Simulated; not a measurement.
# H4Se8, r2SCAN: a self-consistent calculation at fixed positions

Program: an electronic-structure code (development build), plane waves with its own PAW datasets. The cell is a known structure type with other elements put in, at an estimated volume, with no exact symmetry. It was generated, and needn't be a real material.

## Input

Lengths are in Å, energies in eV and positions fractional. Keys for the starting density, mixing and convergence are left out.

```yaml
crystal:
  lattice:
    - [5.65281042, 0.00229001, -0.00063849]
    - [0.00229001, 5.64508573, 0.00314466]
    - [-0.00063849, 0.00314466, 5.64822442]
  atoms:
    - { symbol: H, position: [0.99425, 0.982323, 0.017269] }
    - { symbol: H, position: [0.504033, 0.988196, 0.519257] }
    - { symbol: H, position: [0.496163, 0.491145, 0.011317] }
    - { symbol: H, position: [0.969717, 0.48529, 0.491114] }
    - { symbol: Se, position: [0.368662, 0.406989, 0.37928] }
    - { symbol: Se, position: [0.114174, 0.593552, 0.862593] }
    - { symbol: Se, position: [0.858621, 0.119928, 0.602112] }
    - { symbol: Se, position: [0.582894, 0.898996, 0.09632] }
    - { symbol: Se, position: [0.624449, 0.627539, 0.624574] }
    - { symbol: Se, position: [0.882019, 0.411051, 0.120153] }
    - { symbol: Se, position: [0.11604, 0.889558, 0.380647] }
    - { symbol: Se, position: [0.414072, 0.147575, 0.881668] }
kpoints:
  mp_grid: { grid: [3, 3, 3], shift: [0.5, 0.0, 0.0] }
magnetization:
  spin_polarized: false
scf:
  occupations: { method: gaussian, width: 0.1121 }
  lower_state_search: "off"
hamiltonian:
  pseudopotentials: { kind: paw }
  xc: r2scan
basis:
  ecutwfc: 500
```

## Result

- Free energy: -43878.6183 eV per cell, -3656.5515 eV per atom (its zero depends on the PAW datasets)
- Energy extrapolated to zero smearing: -43878.6008 eV per cell
- Valence electrons: 132
- k-points at the start of the run: 14
- Spin: not polarised

Electrons near each atom are the smooth valence density's integral over a sphere (radii in Å: H 0.66, Se 1.40). The spheres may overlap, only waves up to 11 Å⁻¹ are summed, and the values aren't ionic charges.

| Atom | Electrons |
|---|---|
| H 1 | 0.45 |
| H 2 | 0.47 |
| H 3 | 0.48 |
| H 4 | 0.47 |
| Se 5 | 14.91 |
| Se 6 | 15.00 |
| Se 7 | 14.92 |
| Se 8 | 15.17 |
| Se 9 | 14.91 |
| Se 10 | 15.02 |
| Se 11 | 14.90 |
| Se 12 | 15.19 |

Long-wave Fourier components of the smooth valence density, as its integral over the cell times exp(-iG·r), in electrons:

| h k l | d, Å | Re | Im |
|---|---|---|---|
| 1 0 0 | 5.653 | -3.44 | 1.33 |
| 0 0 1 | 5.648 | -0.43 | 1.51 |
| 0 1 0 | 5.645 | -4.28 | -0.82 |
| 1 1 0 | 3.996 | -3.88 | 4.35 |
| 1 0 -1 | 3.996 | -0.55 | 2.27 |
| 1 0 1 | 3.995 | -8.74 | -2.65 |
| 0 1 1 | 3.995 | -0.59 | -3.14 |
| 1 -1 0 | 3.993 | -5.45 | 1.62 |
| 0 1 -1 | 3.991 | -1.95 | -0.64 |
| 1 1 1 | 3.263 | -42.1 | -2.84 |
| 1 -1 -1 | 3.262 | -32.5 | -2.92 |
| 1 1 -1 | 3.261 | -32.3 | 3.97 |
| 1 -1 1 | 3.259 | -35.9 | -3.79 |
| 2 0 0 | 2.826 | 13.1 | 0.33 |

This state isn't known to be the ground state.
